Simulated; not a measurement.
# ThPd2Ge2, PBE: a self-consistent calculation at fixed positions

Program: an electronic-structure code (development build), plane waves with its own PAW datasets. The cell is strained, with displaced atoms. It was generated, and needn't be a real material.

## Input

Lengths are in Å, energies in eV and positions fractional. Keys for the starting density, mixing and convergence are left out.

```yaml
crystal:
  lattice:
    - [0.001724, 4.235193, -0.000671]
    - [4.237702, 0.001724, 0.004885]
    - [2.113967, 2.119248, -4.986616]
  atoms:
    - { symbol: Th, position: [0.985843, 0.019508, 0.021044] }
    - { symbol: Pd, position: [0.753916, 0.257144, 0.486749] }
    - { symbol: Pd, position: [0.274439, 0.759899, 0.483588] }
    - { symbol: Ge, position: [0.401455, 0.362268, 0.236001] }
    - { symbol: Ge, position: [0.642202, 0.628263, 0.742029] }
kpoints:
  mp_grid: { grid: [5, 5, 4], shift: [0.0, 0.0, 0.0] }
magnetization:
  spin_polarized: false
scf:
  occupations: { method: fermi_dirac }
  lower_state_search: "off"
hamiltonian:
  pseudopotentials: { kind: paw }
  xc: pbe
basis:
  ecutwfc: 420
```

## Result

- Free energy: -35772.8379 eV per cell, -7154.5676 eV per atom (its zero depends on the PAW datasets)
- Energy extrapolated to zero smearing: -35772.8022 eV per cell
- Valence electrons: 76
- k-points at the start of the run: 51
- Spin: not polarised

Electrons near each atom are the smooth valence density's integral over a sphere (radii in Å: Th 1.40, Pd 1.40, Ge 1.40). The spheres may overlap, only waves up to 11 Å⁻¹ are summed, and the values aren't ionic charges.

| Atom | Electrons |
|---|---|
| Th 1 | 8.53 |
| Pd 2 | 17.67 |
| Pd 3 | 17.67 |
| Ge 4 | 13.52 |
| Ge 5 | 13.38 |

Long-wave Fourier components of the smooth valence density, as its integral over the cell times exp(-iG·r), in electrons:

| h k l | d, Å | Re | Im |
|---|---|---|---|
| 0 0 1 | 4.989 | -22.3 | -3.84 |
| 0 1 0 | 3.904 | -8.72 | -1.20 |
| 1 0 1 | 3.899 | -8.02 | 0.81 |
| 1 0 0 | 3.898 | -11.8 | 2.90 |
| 0 1 1 | 3.897 | -10.8 | -3.16 |
| 1 1 1 | 2.997 | -0.26 | -0.21 |
| 1 -1 0 | 2.994 | -0.63 | -1.59 |
| 0 1 -1 | 2.619 | 15.3 | -0.42 |
| 1 0 2 | 2.616 | 14.2 | -0.56 |
| 1 0 -1 | 2.615 | 15.8 | -2.12 |
| 0 1 2 | 2.613 | 13.5 | 0.83 |
| 1 1 0 | 2.571 | 22.2 | -2.92 |
| 1 -1 1 | 2.570 | 21.7 | 1.48 |
| 1 1 2 | 2.567 | 23.7 | 0.16 |

This state isn't known to be the ground state.
